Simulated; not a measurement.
# Zn5Tl4, a composed functional: a self-consistent calculation at fixed positions

Program: an electronic-structure code (development build), plane waves with its own PAW datasets. The cell is a known structure type with other elements put in, then strained and with its atoms displaced. It was generated, and needn't be a real material.

## Input

Lengths are in Å, energies in eV and positions fractional. Keys for the starting density, mixing and convergence are left out.

```yaml
crystal:
  lattice:
    - [-0.103164, -0.050743, 3.78615]
    - [4.960544, -5.241657, 1.820637]
    - [5.302447, 5.480396, -2.105747]
  atoms:
    - { symbol: Zn, position: [0.386407, 0.018773, 0.67975] }
    - { symbol: Zn, position: [0.34199, 0.374221, 0.996348] }
    - { symbol: Zn, position: [0.676186, 0.012851, 0.356664] }
    - { symbol: Zn, position: [0.668078, 0.65715, 0.996523] }
    - { symbol: Tl, position: [0.97922, 0.343766, 0.369766] }
    - { symbol: Tl, position: [0.419697, 0.631991, 0.37475] }
    - { symbol: Tl, position: [0.992596, 0.687525, 0.626529] }
    - { symbol: Tl, position: [0.643941, 0.335781, 0.659161] }
    - { symbol: Zn, position: [0.911783, 0.027003, 0.974054] }
kpoints:
  mp_grid: { grid: [5, 3, 3], shift: [0.5, 0.5, 0.5] }
magnetization:
  spin_polarized: false
scf:
  occupations: { method: fermi_dirac }
  lower_state_search: "off"
hamiltonian:
  pseudopotentials: { kind: paw }
  xc: { exchange: { b88: 0.26, slater: 0.74 }, correlation: pbe }
basis:
  ecutwfc: 420
```

## Result

- Free energy: -60866.4263 eV per cell, -6762.9363 eV per atom (its zero depends on the PAW datasets)
- Energy extrapolated to zero smearing: -60866.3581 eV per cell
- Valence electrons: 112
- k-points at the start of the run: 23
- Spin: not polarised

Electrons near each atom are the smooth valence density's integral over a sphere (radii in Å: Zn 1.40, Tl 1.40). The spheres may overlap, only waves up to 11 Å⁻¹ are summed, and the values aren't ionic charges.

| Atom | Electrons |
|---|---|
| Zn 1 | 11.05 |
| Zn 2 | 10.92 |
| Zn 3 | 10.90 |
| Zn 4 | 10.90 |
| Tl 5 | 11.46 |
| Tl 6 | 11.51 |
| Tl 7 | 11.46 |
| Tl 8 | 11.39 |
| Zn 9 | 10.88 |

Long-wave Fourier components of the smooth valence density, as its integral over the cell times exp(-iG·r), in electrons:

| h k l | d, Å | Re | Im |
|---|---|---|---|
| 0 0 1 | 7.556 | -8.69 | 5.02 |
| 0 1 0 | 7.227 | -5.19 | -3.03 |
| 0 1 -1 | 5.330 | 0.12 | -5.25 |
| 0 1 1 | 5.122 | 0.98 | 3.63 |
| 0 0 2 | 3.778 | 15.2 | 6.49 |
| 0 2 0 | 3.614 | 9.50 | -5.13 |
| 1 0 -1 | 3.611 | -3.17 | 2.16 |
| 1 1 -1 | 3.591 | 5.32 | 3.69 |
| 1 0 0 | 3.536 | -8.71 | 11.2 |
| 1 1 0 | 3.486 | 0.01 | 6.06 |
| 0 1 -2 | 3.405 | -10.7 | 2.37 |
| 0 2 -1 | 3.312 | 4.57 | 2.31 |
| 0 1 2 | 3.295 | -6.33 | 4.68 |
| 0 2 1 | 3.211 | 2.80 | -1.70 |

This state isn't known to be the ground state.
